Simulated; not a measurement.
# RbCrGe2S7, a composed functional: a self-consistent calculation at fixed positions

Program: an electronic-structure code (development build), plane waves with its own PAW datasets. The cell is a known structure type with other elements put in, then strained and with its atoms displaced. It was generated, and needn't be a real material.

## Input

Lengths are in Å, energies in eV and positions fractional. Keys for the starting density, mixing and convergence are left out.

```yaml
crystal:
  lattice:
    - [4.310978, 4.804432, -0.087097]
    - [4.332956, -4.824202, 0.00937]
    - [0.956011, 0.065573, -6.742071]
  atoms:
    - { symbol: Rb, position: [0.917866, 0.104502, 0.005478] }
    - { symbol: Cr, position: [0.4919, 0.51623, 0.503461] }
    - { symbol: Ge, position: [0.93134, 0.669609, 0.581688] }
    - { symbol: Ge, position: [0.331117, 0.050942, 0.428964] }
    - { symbol: S, position: [0.673968, 0.633515, 0.764354] }
    - { symbol: S, position: [0.364898, 0.323745, 0.240735] }
    - { symbol: S, position: [0.855243, 0.537667, 0.323531] }
    - { symbol: S, position: [0.46937, 0.149047, 0.650443] }
    - { symbol: S, position: [0.19353, 0.558607, 0.720403] }
    - { symbol: S, position: [0.440415, 0.834135, 0.300798] }
    - { symbol: S, position: [0.992397, 0.98627, 0.498725] }
kpoints:
  mp_grid: { grid: [3, 3, 3], shift: [0.5, 0.0, 0.5] }
magnetization:
  spin_polarized: false
scf:
  occupations: { method: fermi_dirac }
  lower_state_search: "off"
hamiltonian:
  pseudopotentials: { kind: paw }
  xc: { exchange: { slater: 0.16, rpbe: 0.84 }, correlation: pbesol }
basis:
  ecutwfc: 420
```

## Result

- Free energy: -21504.7738 eV per cell, -1954.9794 eV per atom (its zero depends on the PAW datasets)
- Energy extrapolated to zero smearing: -21504.6641 eV per cell
- Valence electrons: 93
- k-points at the start of the run: 14
- Spin: not polarised

Electrons near each atom are the smooth valence density's integral over a sphere (radii in Å: Rb 1.40, Cr 1.40, Ge 1.40, S 1.32). The spheres may overlap, only waves up to 11 Å⁻¹ are summed, and the values aren't ionic charges.

| Atom | Electrons |
|---|---|
| Rb 1 | 7.44 |
| Cr 2 | 13.32 |
| Ge 3 | 14.21 |
| Ge 4 | 14.59 |
| S 5 | 5.62 |
| S 6 | 5.42 |
| S 7 | 5.37 |
| S 8 | 5.57 |
| S 9 | 5.36 |
| S 10 | 5.72 |
| S 11 | 5.62 |

Long-wave Fourier components of the smooth valence density, as its integral over the cell times exp(-iG·r), in electrons:

| h k l | d, Å | Re | Im |
|---|---|---|---|
| 0 0 1 | 6.732 | -40.0 | 0.42 |
| 0 1 0 | 6.415 | -5.53 | 6.85 |
| 1 0 0 | 6.368 | -6.35 | -5.42 |
| 1 0 1 | 4.944 | 3.05 | 16.4 |
| 0 1 1 | 4.892 | -0.95 | -20.0 |
| 1 -1 0 | 4.814 | 13.6 | -19.9 |
| 0 1 -1 | 4.431 | 14.7 | -1.47 |
| 1 0 -1 | 4.363 | 17.3 | 1.05 |
| 1 1 0 | 4.274 | -6.19 | -1.52 |
| 1 -1 1 | 3.953 | -6.20 | 26.0 |
| 1 1 1 | 3.880 | -1.89 | 0.43 |
| 1 -1 -1 | 3.879 | -6.12 | 23.6 |
| 1 1 -1 | 3.386 | 17.6 | 0.16 |
| 0 0 2 | 3.366 | 15.0 | -1.03 |

This state isn't known to be the ground state.
